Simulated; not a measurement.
# WB2, HSE06: a self-consistent calculation at fixed positions

Program: an electronic-structure code (development build), plane waves with its own PAW datasets. The cell is strained, with displaced atoms. It was generated, and needn't be a real material.

## Input

Lengths are in Å, energies in eV and positions fractional. Keys for the starting density, mixing and convergence are left out.

```yaml
crystal:
  lattice:
    - [3.043808, -0.013984, -0.028378]
    - [-1.534015, 2.642218, 0.018058]
    - [-0.02866, 0.004512, 3.035355]
  atoms:
    - { symbol: W, position: [0.95404, 0.949442, 0.05131], spin: 1.0 }
    - { symbol: B, position: [0.2929, 0.606054, 0.511095] }
    - { symbol: B, position: [0.625783, 0.350724, 0.517194] }
kpoints:
  mp_grid: { grid: [4, 4, 4], shift: [0, 0, 0] }
magnetization:
  spin_polarized: true
scf:
  occupations: { method: fermi_dirac }
hamiltonian:
  pseudopotentials: { kind: paw }
  xc: hse06
basis:
  ecutwfc: 420
```

## Result

The hybrid ran on the mesh above. Its free energy and density were then corrected to a 7×7×6 mesh, by adding the change that a PBE run showed between the two meshes.

- Free energy: -10697.1612 eV per cell, -3565.7204 eV per atom (its zero depends on the PAW datasets)
- Valence electrons: 20
- k-points at the start of the run: 36
- Spin: collinear, with every site's spin moment under 0.01 μB

Electrons near each atom are the smooth valence density's integral over a sphere (radii in Å: W 1.40, B 1.15). The spheres may overlap, only waves up to 11 Å⁻¹ are summed, and the values aren't ionic charges.

| Atom | Electrons |
|---|---|
| W 1 | 13.20 |
| B 2 | 3.82 |
| B 3 | 3.85 |

Long-wave Fourier components of the smooth valence density, as its integral over the cell times exp(-iG·r), in electrons:

| h k l | d, Å | Re | Im |
|---|---|---|---|
| 0 0 1 | 3.035 | 4.20 | -2.16 |
| 1 -1 0 | 2.646 | 5.71 | -0.28 |
| 0 1 0 | 2.635 | 4.28 | 1.76 |
| 1 0 0 | 2.625 | 4.82 | 1.49 |
| 1 -1 -1 | 2.012 | 3.96 | 1.19 |
| 1 0 -1 | 2.000 | 3.73 | 2.42 |
| 0 1 1 | 1.993 | 4.69 | 0.02 |
| 0 1 -1 | 1.987 | 3.84 | 2.45 |
| 1 -1 1 | 1.977 | 3.76 | -1.28 |
| 1 0 1 | 1.971 | 4.25 | -0.04 |
| 1 -2 0 | 1.528 | 1.87 | -0.60 |
| 2 -1 0 | 1.522 | 1.86 | 0.51 |
| 0 0 2 | 1.518 | 1.66 | -1.07 |
| 1 1 0 | 1.516 | 1.67 | 1.09 |

This state isn't known to be the ground state.
